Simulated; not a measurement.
# Eu2Cu2Nb2F2, r2SCAN: a self-consistent calculation at fixed positions

Program: an electronic-structure code (development build), plane waves with its own PAW datasets. The cell is a known structure type with other elements put in, at an estimated volume. It was generated, and needn't be a real material.

## Input

Lengths are in Å, energies in eV and positions fractional. Keys for the starting density, mixing and convergence are left out.

```yaml
crystal:
  lattice:
    - [4.06267606, 0.0, 0.0]
    - [0.0, 4.06267606, 0.0]
    - [0.0, 0.0, 9.02495359]
  atoms:
    - { symbol: Eu, position: [0.5, 0.0, 0.16119] }
    - { symbol: Eu, position: [0.0, 0.5, 0.83881] }
    - { symbol: Cu, position: [0.0, 0.0, 0.5] }
    - { symbol: Cu, position: [0.5, 0.5, 0.5] }
    - { symbol: Nb, position: [0.0, 0.5, 0.3411] }
    - { symbol: Nb, position: [0.5, 0.0, 0.6589] }
    - { symbol: F, position: [0.0, 0.0, 0.0] }
    - { symbol: F, position: [0.5, 0.5, 0.0] }
kpoints:
  mp_grid: { grid: [5, 5, 2], shift: [0.0, 0.0, 0.5] }
magnetization:
  spin_polarized: false
scf:
  occupations: { method: fermi_dirac }
hamiltonian:
  pseudopotentials: { kind: paw }
  xc: r2scan
basis:
  ecutwfc: 500
```

## Result

- Free energy: -41555.3651 eV per cell, -5194.4206 eV per atom (its zero depends on the PAW datasets)
- Energy extrapolated to zero smearing: -41555.1517 eV per cell
- Valence electrons: 112
- k-points at the start of the run: 25 (the crystal's symmetry wasn't imposed)
- Spin: not polarised

Electrons near each atom are the smooth valence density's integral over a sphere (radii in Å: Eu 1.40, Cu 1.40, Nb 1.40, F 0.96). The spheres may overlap, only waves up to 11 Å⁻¹ are summed, and the values aren't ionic charges.

| Atom | Electrons |
|---|---|
| Eu 1 | 14.68 |
| Eu 2 | 14.68 |
| Cu 3 | 18.90 |
| Cu 4 | 18.90 |
| Nb 5 | 11.32 |
| Nb 6 | 11.32 |
| F 7 | 6.74 |
| F 8 | 6.74 |

Long-wave Fourier components of the smooth valence density, as its integral over the cell times exp(-iG·r), in electrons:

| h k l | d, Å | Re | Im |
|---|---|---|---|
| 0 0 1 | 9.025 | -19.6 | 0.00 |
| 0 0 2 | 4.513 | 26.9 | 0.00 |
| 0 1 1 | 3.705 | 0.00 | -5.40 |
| 0 1 -1 | 3.705 | -0.02 | 5.41 |
| 1 0 1 | 3.705 | 0.00 | 5.40 |
| 1 0 -1 | 3.705 | -0.02 | -5.41 |
| 0 1 2 | 3.019 | 0.01 | -29.7 |
| 0 1 -2 | 3.019 | 0.00 | 29.7 |
| 1 0 2 | 3.019 | 0.01 | 29.7 |
| 1 0 -2 | 3.019 | 0.00 | -29.7 |
| 0 0 3 | 3.008 | -23.8 | 0.00 |
| 1 1 0 | 2.873 | 8.25 | 0.00 |
| 1 -1 0 | 2.873 | 8.33 | -0.01 |
| 1 1 1 | 2.737 | -20.1 | 0.00 |

This state isn't known to be the ground state.
